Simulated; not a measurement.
# Sb2Cd2Pt8Li4, a composed functional: a self-consistent calculation at fixed positions

Program: an electronic-structure code (development build), plane waves with its own PAW datasets. The cell is a known structure type with other elements put in, then strained and with its atoms displaced. It was generated, and needn't be a real material.

## Input

Lengths are in Å, energies in eV and positions fractional. Keys for the starting density, mixing and convergence are left out.

```yaml
crystal:
  lattice:
    - [7.434181, -0.066866, 0.024214]
    - [-0.058569, 6.495566, 0.027949]
    - [0.019749, 0.026024, 6.053634]
  atoms:
    - { symbol: Sb, position: [0.499384, 0.167286, 0.817701] }
    - { symbol: Sb, position: [0.005664, 0.825993, 0.30639] }
    - { symbol: Cd, position: [0.498869, 0.834915, 0.311805] }
    - { symbol: Cd, position: [0.998775, 0.153643, 0.809447] }
    - { symbol: Pt, position: [0.506535, 0.176914, 0.179001] }
    - { symbol: Pt, position: [0.989339, 0.823727, 0.68158] }
    - { symbol: Pt, position: [0.504757, 0.855936, 0.683622] }
    - { symbol: Pt, position: [0.992682, 0.158591, 0.197362] }
    - { symbol: Pt, position: [0.249549, 0.334645, 0.669553] }
    - { symbol: Pt, position: [0.227397, 0.660557, 0.169002] }
    - { symbol: Pt, position: [0.743143, 0.326713, 0.68242] }
    - { symbol: Pt, position: [0.760445, 0.664334, 0.185393] }
    - { symbol: Li, position: [0.247131, 0.328916, 0.303402] }
    - { symbol: Li, position: [0.259611, 0.673261, 0.807042] }
    - { symbol: Li, position: [0.753593, 0.332073, 0.296353] }
    - { symbol: Li, position: [0.750426, 0.670134, 0.809966] }
kpoints:
  mp_grid: { grid: [3, 3, 3], shift: [0.0, 0.0, 0.0] }
magnetization:
  spin_polarized: false
scf:
  occupations: { method: fermi_dirac, width: 0.0219 }
  lower_state_search: "off"
hamiltonian:
  pseudopotentials: { kind: paw }
  xc: { exchange: { slater: 0.14, pbe: 0.86 }, correlation: vwn5 }
basis:
  ecutwfc: 420
```

## Result

- Free energy: -130913.3605 eV per cell, -8182.0850 eV per atom (its zero depends on the PAW datasets)
- Energy extrapolated to zero smearing: -130913.3551 eV per cell
- Valence electrons: 226
- k-points at the start of the run: 14
- Spin: not polarised

Electrons near each atom are the smooth valence density's integral over a sphere (radii in Å: Sb 1.40, Cd 1.40, Pt 1.40, Li 1.40). The spheres may overlap, only waves up to 11 Å⁻¹ are summed, and the values aren't ionic charges.

| Atom | Electrons |
|---|---|
| Sb 1 | 14.51 |
| Sb 2 | 14.55 |
| Cd 3 | 19.59 |
| Cd 4 | 19.69 |
| Pt 5 | 17.47 |
| Pt 6 | 17.43 |
| Pt 7 | 17.54 |
| Pt 8 | 17.40 |
| Pt 9 | 17.29 |
| Pt 10 | 17.44 |
| Pt 11 | 17.38 |
| Pt 12 | 17.39 |
| Li 13 | 3.88 |
| Li 14 | 3.77 |
| Li 15 | 4.03 |
| Li 16 | 3.89 |

Long-wave Fourier components of the smooth valence density, as its integral over the cell times exp(-iG·r), in electrons:

| h k l | d, Å | Re | Im |
|---|---|---|---|
| 1 0 0 | 7.433 | 2.68 | 2.64 |
| 0 1 0 | 6.495 | 27.7 | -0.58 |
| 0 0 1 | 6.053 | -0.41 | -0.80 |
| 1 -1 0 | 4.935 | -2.30 | 4.14 |
| 1 1 0 | 4.848 | -1.32 | -0.28 |
| 1 0 1 | 4.709 | 2.96 | 5.22 |
| 1 0 -1 | 4.679 | 3.74 | -5.16 |
| 0 1 1 | 4.447 | 35.2 | -9.51 |
| 0 1 -1 | 4.409 | -36.4 | -15.7 |
| 1 -1 -1 | 3.829 | 1.13 | -7.53 |
| 1 -1 1 | 3.821 | -1.52 | 2.31 |
| 1 1 1 | 3.804 | 4.38 | 5.86 |
| 1 1 -1 | 3.764 | 4.68 | -0.81 |
| 2 0 0 | 3.717 | 42.8 | -1.97 |

This state isn't known to be the ground state.
